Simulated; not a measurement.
# I4La4, a composed functional: a self-consistent calculation at fixed positions

Program: an electronic-structure code (development build), plane waves with its own PAW datasets. The cell is disordered. It was generated, and needn't be a real material.

## Input

Lengths are in Å, energies in eV and positions fractional. Keys for the starting density, mixing and convergence are left out.

```yaml
crystal:
  lattice:
    - [5.907048, -0.629789, -1.011537]
    - [0.72565, 6.652764, -0.087611]
    - [-0.579885, -0.630993, 7.139305]
  atoms:
    - { symbol: I, position: [0.937906, 0.189941, 0.840484] }
    - { symbol: I, position: [0.140076, 0.591877, 0.064975] }
    - { symbol: I, position: [0.65678, 0.718032, 0.996454] }
    - { symbol: I, position: [0.601067, 0.04542, 0.503545] }
    - { symbol: La, position: [0.036384, 0.759298, 0.648073] }
    - { symbol: La, position: [0.4498, 0.260459, 0.884985] }
    - { symbol: La, position: [0.487708, 0.51925, 0.468838] }
    - { symbol: La, position: [0.941664, 0.263127, 0.294462] }
kpoints:
  mp_grid: { grid: [3, 3, 3], shift: [0.5, 0.5, 0.5] }
magnetization:
  spin_polarized: false
scf:
  occupations: { method: fermi_dirac }
  lower_state_search: "off"
hamiltonian:
  pseudopotentials: { kind: paw }
  xc: { exchange: { rpw86: 0.48, pbe: 0.52 }, correlation: pbesol }
basis:
  ecutwfc: 420
```

## Result

- Free energy: -55348.3578 eV per cell, -6918.5447 eV per atom (its zero depends on the PAW datasets)
- Energy extrapolated to zero smearing: -55348.1922 eV per cell
- Valence electrons: 112
- k-points at the start of the run: 14
- Spin: not polarised

Electrons near each atom are the smooth valence density's integral over a sphere (radii in Å: I 1.40, La 1.40). The spheres may overlap, only waves up to 11 Å⁻¹ are summed, and the values aren't ionic charges.

| Atom | Electrons |
|---|---|
| I 1 | 15.33 |
| I 2 | 15.26 |
| I 3 | 15.14 |
| I 4 | 15.23 |
| La 5 | 8.25 |
| La 6 | 8.31 |
| La 7 | 8.31 |
| La 8 | 8.26 |

Long-wave Fourier components of the smooth valence density, as its integral over the cell times exp(-iG·r), in electrons:

| h k l | d, Å | Re | Im |
|---|---|---|---|
| 0 0 1 | 6.943 | 12.4 | 10.1 |
| 0 1 0 | 6.651 | -5.18 | -2.87 |
| 1 0 0 | 5.854 | 2.54 | 12.9 |
| 1 0 -1 | 5.114 | 18.0 | -7.39 |
| 0 1 -1 | 5.094 | -22.8 | -2.45 |
| 0 1 1 | 4.557 | -10.8 | 19.4 |
| 1 -1 0 | 4.443 | -7.89 | 21.1 |
| 1 1 0 | 4.347 | -1.07 | 10.7 |
| 1 1 -1 | 4.183 | -4.58 | -14.7 |
| 1 0 1 | 4.029 | 9.30 | -0.94 |
| 1 -1 -1 | 3.937 | 5.18 | 0.51 |
| 1 -1 1 | 3.574 | 12.3 | 13.2 |
| 0 0 2 | 3.472 | 25.4 | 6.60 |
| 1 0 -2 | 3.356 | -13.8 | 10.7 |

This state isn't known to be the ground state.
